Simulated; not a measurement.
# CsNbO3, a composed functional: a self-consistent calculation at fixed positions

Program: an electronic-structure code (development build), plane waves with its own PAW datasets. The cell is a known structure type with other elements put in, at an estimated volume. It was generated, and needn't be a real material.

## Input

Lengths are in Å, energies in eV and positions fractional. Keys for the starting density, mixing and convergence are left out.

```yaml
crystal:
  lattice:
    - [4.271686, 0.0, 0.0]
    - [0.0, 4.210951, 0.0]
    - [-0.007489, 0.0, 4.241086]
  atoms:
    - { symbol: Cs, position: [0.9, 0.0, 0.8983], spin: 0.0 }
    - { symbol: Nb, position: [0.416, 0.5, 0.3803], spin: 1.0 }
    - { symbol: O, position: [0.3733, 0.0, 0.393], spin: 0.0 }
    - { symbol: O, position: [0.3821, 0.5, 0.896], spin: 0.0 }
    - { symbol: O, position: [0.8769, 0.5, 0.397], spin: 0.0 }
kpoints:
  mp_grid: { grid: [3, 3, 3], shift: [0, 0, 0] }
magnetization:
  spin_polarized: true
scf:
  occupations: { method: fermi_dirac }
hamiltonian:
  pseudopotentials: { kind: paw }
  xc: { preset: r2scan0, exx: 0.211 }
basis:
  ecutwfc: 500
```

## Result

The hybrid ran on the mesh above. Its free energy and density were then corrected to a 4×4×4 mesh, by adding the change that an r2SCAN run showed between the two meshes.

- Free energy: -11957.7804 eV per cell, -2391.5561 eV per atom (its zero depends on the PAW datasets)
- Valence electrons: 40
- k-points at the start of the run: 10
- Spin: collinear, with every site's spin moment under 0.01 μB

Electrons near each atom are the smooth valence density's integral over a sphere (radii in Å: Cs 1.40, Nb 1.40, O 0.95). The spheres may overlap, only waves up to 11 Å⁻¹ are summed, and the values aren't ionic charges.

| Atom | Electrons |
|---|---|
| Cs 1 | 6.79 |
| Nb 2 | 11.16 |
| O 3 | 5.70 |
| O 4 | 5.69 |
| O 5 | 5.70 |

Long-wave Fourier components of the smooth valence density, as the integral over the cell of the density times exp(-iG·r), in electrons:

| h k l | d, Å | Re | Im |
|---|---|---|---|
| 1 0 0 | 4.272 | -7.26 | -5.01 |
| 0 0 1 | 4.241 | -6.38 | -6.16 |
| 0 1 0 | 4.211 | -8.84 | 0.00 |
| 1 0 -1 | 3.012 | 4.82 | -1.96 |
| 1 0 1 | 3.007 | 1.77 | 4.63 |
| 1 1 0 | 2.999 | 4.96 | 1.62 |
| 1 -1 0 | 2.999 | 4.96 | 1.62 |
| 0 1 1 | 2.988 | 3.53 | 3.33 |
| 0 1 -1 | 2.988 | 3.53 | -3.33 |
| 1 1 -1 | 2.450 | 8.24 | 2.47 |
| 1 -1 -1 | 2.450 | 8.24 | 2.47 |
| 1 1 1 | 2.447 | 0.68 | 8.19 |
| 1 -1 1 | 2.447 | 0.68 | 8.19 |
| 2 0 0 | 2.136 | 2.58 | 14.4 |

This state isn't known to be the ground state.
